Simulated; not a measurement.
# Br3Be2, PBE: a self-consistent calculation at fixed positions

Program: an electronic-structure code (development build), plane waves with its own PAW datasets. The cell is a crystal's, with a point defect. It was generated, and needn't be a real material.

## Input

Lengths are in Å, energies in eV and positions fractional. Keys for the starting density, mixing and convergence are left out.

```yaml
crystal:
  lattice:
    - [0.023154, 0.075986, 5.701179]
    - [5.841109, 0.106792, 0.023262]
    - [3.008741, 5.189331, -2.76764]
  atoms:
    - { symbol: Br, position: [0.113682, 0.097748, 0.220281] }
    - { symbol: Br, position: [0.88053, 0.898045, 0.77036] }
    - { symbol: Br, position: [0.381472, 0.33495, 0.75815] }
    - { symbol: Be, position: [0.241093, 0.99432, 0.994597] }
    - { symbol: Be, position: [0.755335, 0.996563, 0.995524] }
kpoints:
  mp_grid: { grid: [4, 4, 4], shift: [0.5, 0.0, 0.0] }
magnetization:
  spin_polarized: false
scf:
  occupations: { method: fermi_dirac }
  lower_state_search: "off"
hamiltonian:
  pseudopotentials: { kind: paw }
  xc: pbe
basis:
  ecutwfc: 420
```

## Result

- Free energy: -8537.1245 eV per cell, -1707.4249 eV per atom (its zero depends on the PAW datasets)
- Energy extrapolated to zero smearing: -8537.0643 eV per cell
- Valence electrons: 25
- k-points at the start of the run: 32
- Spin: not polarised

Electrons near each atom are the smooth valence density's integral over a sphere (radii in Å: Br 1.40, Be 1.31). The spheres may overlap, only waves up to 11 Å⁻¹ are summed, and the values aren't ionic charges.

| Atom | Electrons |
|---|---|
| Br 1 | 6.12 |
| Br 2 | 6.13 |
| Br 3 | 6.09 |
| Be 4 | 1.76 |
| Be 5 | 1.77 |

Long-wave Fourier components of the smooth valence density, as its integral over the cell times exp(-iG·r), in electrons:

| h k l | d, Å | Re | Im |
|---|---|---|---|
| 0 0 1 | 5.170 | 4.32 | 5.25 |
| 0 1 1 | 5.167 | 2.04 | -2.89 |
| 1 0 0 | 5.049 | 3.86 | -3.31 |
| 0 1 0 | 5.004 | 7.87 | -4.21 |
| 1 0 -1 | 4.936 | 4.26 | 3.42 |
| 1 1 0 | 4.093 | 1.00 | 4.27 |
| 1 -1 -1 | 4.063 | 1.28 | -4.20 |
| 1 1 1 | 3.283 | -9.41 | -0.90 |
| 1 -1 -2 | 3.205 | -8.90 | 0.90 |
| 1 -1 0 | 3.184 | 9.33 | -0.91 |
| 1 1 -1 | 3.140 | 9.18 | 0.85 |
| 0 1 2 | 3.018 | -2.94 | 1.94 |
| 1 0 1 | 2.985 | -1.16 | -2.30 |
| 0 1 -1 | 2.921 | 2.21 | 1.10 |

This state isn't known to be the ground state.
